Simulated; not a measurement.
# Rh2Sn2, r2SCAN: a self-consistent calculation at fixed positions

Program: an electronic-structure code (development build), plane waves with its own PAW datasets. The cell matches entry 9008915 of the Crystallography Open Database, at 1.030 times its volume per atom.

## Input

Lengths are in Å, energies in eV and positions fractional. Keys for the starting density, mixing and convergence are left out.

```yaml
crystal:
  lattice:
    - [4.38262708, 0.0, 0.0]
    - [-2.19131354, 3.79546613, 0.0]
    - [0.0, 0.0, 5.6095607]
  atoms:
    - { symbol: Rh, position: [0.0, 0.0, 0.0] }
    - { symbol: Rh, position: [0.0, 0.0, 0.5] }
    - { symbol: Sn, position: [0.33333, 0.66667, 0.25] }
    - { symbol: Sn, position: [0.66666, 0.33333, 0.75] }
kpoints:
  mp_grid: { grid: [5, 5, 3], shift: [0.0, 0.0, 0.5] }
magnetization:
  spin_polarized: false
scf:
  occupations: { method: fermi_dirac, width: 0.0175 }
  lower_state_search: "off"
hamiltonian:
  pseudopotentials: { kind: paw }
  xc: r2scan
basis:
  ecutwfc: 500
```

## Result

- Free energy: -24908.4022 eV per cell, -6227.1005 eV per atom (its zero depends on the PAW datasets)
- Energy extrapolated to zero smearing: -24908.4006 eV per cell
- Valence electrons: 62
- k-points at the start of the run: 10
- Spin: not polarised

Electrons near each atom are the smooth valence density's integral over a sphere (radii in Å: Rh 1.40, Sn 1.40). The spheres may overlap, only waves up to 11 Å⁻¹ are summed, and the values aren't ionic charges.

| Atom | Electrons |
|---|---|
| Rh 1 | 16.12 |
| Rh 2 | 16.12 |
| Sn 3 | 12.10 |
| Sn 4 | 12.10 |

Long-wave Fourier components of the smooth valence density, as the integral over the cell of the density times exp(-iG·r), in electrons:

| h k l | d, Å | Re | Im |
|---|---|---|---|
| 1 0 0 | 3.796 | 15.6 | 0.00 |
| 1 -1 0 | 3.796 | 15.6 | 0.00 |
| 0 1 0 | 3.796 | 15.6 | 0.00 |
| 1 0 1 | 3.143 | -14.6 | 0.00 |
| 1 0 -1 | 3.143 | 14.6 | 0.00 |
| 1 -1 1 | 3.143 | 14.6 | 0.00 |
| 1 -1 -1 | 3.143 | -14.6 | 0.00 |
| 0 1 1 | 3.143 | 14.6 | 0.00 |
| 0 1 -1 | 3.143 | -14.6 | 0.00 |
| 0 0 2 | 2.805 | 4.74 | 0.00 |
| 0 1 2 | 2.256 | 21.9 | 0.00 |
| 0 1 -2 | 2.256 | 21.9 | 0.00 |
| 1 0 2 | 2.256 | 21.9 | 0.00 |
| 1 0 -2 | 2.256 | 21.9 | 0.00 |

This state isn't known to be the ground state.
